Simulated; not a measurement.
# Ru3Bi3, LDA: a self-consistent calculation at fixed positions

Program: an electronic-structure code (development build), plane waves with its own PAW datasets. The cell is a known structure type with other elements put in, at an estimated volume. It was generated, and needn't be a real material.

## Input

Lengths are in Å, energies in eV and positions fractional. Keys for the starting density, mixing and convergence are left out.

```yaml
crystal:
  lattice:
    - [2.85940616, 4.95263363, 0.0]
    - [-2.85940616, 4.95263363, 0.0]
    - [0.0, 0.0, 4.45982713]
  atoms:
    - { symbol: Ru, position: [0.5, 0.5, 0.0] }
    - { symbol: Ru, position: [0.5, 0.0, 0.0] }
    - { symbol: Ru, position: [0.0, 0.5, 0.0] }
    - { symbol: Bi, position: [0.3333, 0.3334, 0.5] }
    - { symbol: Bi, position: [0.6666, 0.6667, 0.5] }
    - { symbol: Bi, position: [0.0, 0.0, 0.0] }
kpoints:
  mp_grid: { grid: [4, 4, 4], shift: [0.0, 0.0, 0.5] }
magnetization:
  spin_polarized: false
scf:
  occupations: { method: gaussian, width: 0.0691 }
  lower_state_search: "off"
hamiltonian:
  pseudopotentials: { kind: paw }
  xc: lda
basis:
  ecutwfc: 420
```

## Result

- Free energy: -53529.7388 eV per cell, -8921.6231 eV per atom (its zero depends on the PAW datasets)
- Energy extrapolated to zero smearing: -53529.7269 eV per cell
- Valence electrons: 93
- k-points at the start of the run: 14
- Spin: not polarised

Electrons near each atom are the smooth valence density's integral over a sphere (radii in Å: Ru 1.40, Bi 1.40). The spheres may overlap, only waves up to 11 Å⁻¹ are summed, and the values aren't ionic charges.

| Atom | Electrons |
|---|---|
| Ru 1 | 15.25 |
| Ru 2 | 15.24 |
| Ru 3 | 15.24 |
| Bi 4 | 13.03 |
| Bi 5 | 13.03 |
| Bi 6 | 12.88 |

Long-wave Fourier components of the smooth valence density, as its integral over the cell times exp(-iG·r), in electrons:

| h k l | d, Å | Re | Im |
|---|---|---|---|
| 0 1 0 | 4.953 | -13.2 | 0.00 |
| 1 0 0 | 4.953 | -13.2 | 0.00 |
| 1 1 0 | 4.953 | -13.2 | 0.00 |
| 0 0 1 | 4.460 | 27.0 | 0.00 |
| 0 1 1 | 3.314 | 6.89 | 0.00 |
| 0 1 -1 | 3.314 | 6.89 | 0.00 |
| 1 0 1 | 3.314 | 6.89 | 0.00 |
| 1 0 -1 | 3.314 | 6.89 | 0.00 |
| 1 1 1 | 3.314 | 6.89 | 0.00 |
| 1 1 -1 | 3.314 | 6.89 | 0.00 |
| 1 -1 0 | 2.859 | 13.0 | 0.01 |
| 1 2 0 | 2.859 | 13.0 | 0.00 |
| 2 1 0 | 2.859 | 13.0 | 0.00 |
| 0 2 0 | 2.476 | 23.6 | 0.00 |

This state isn't known to be the ground state.
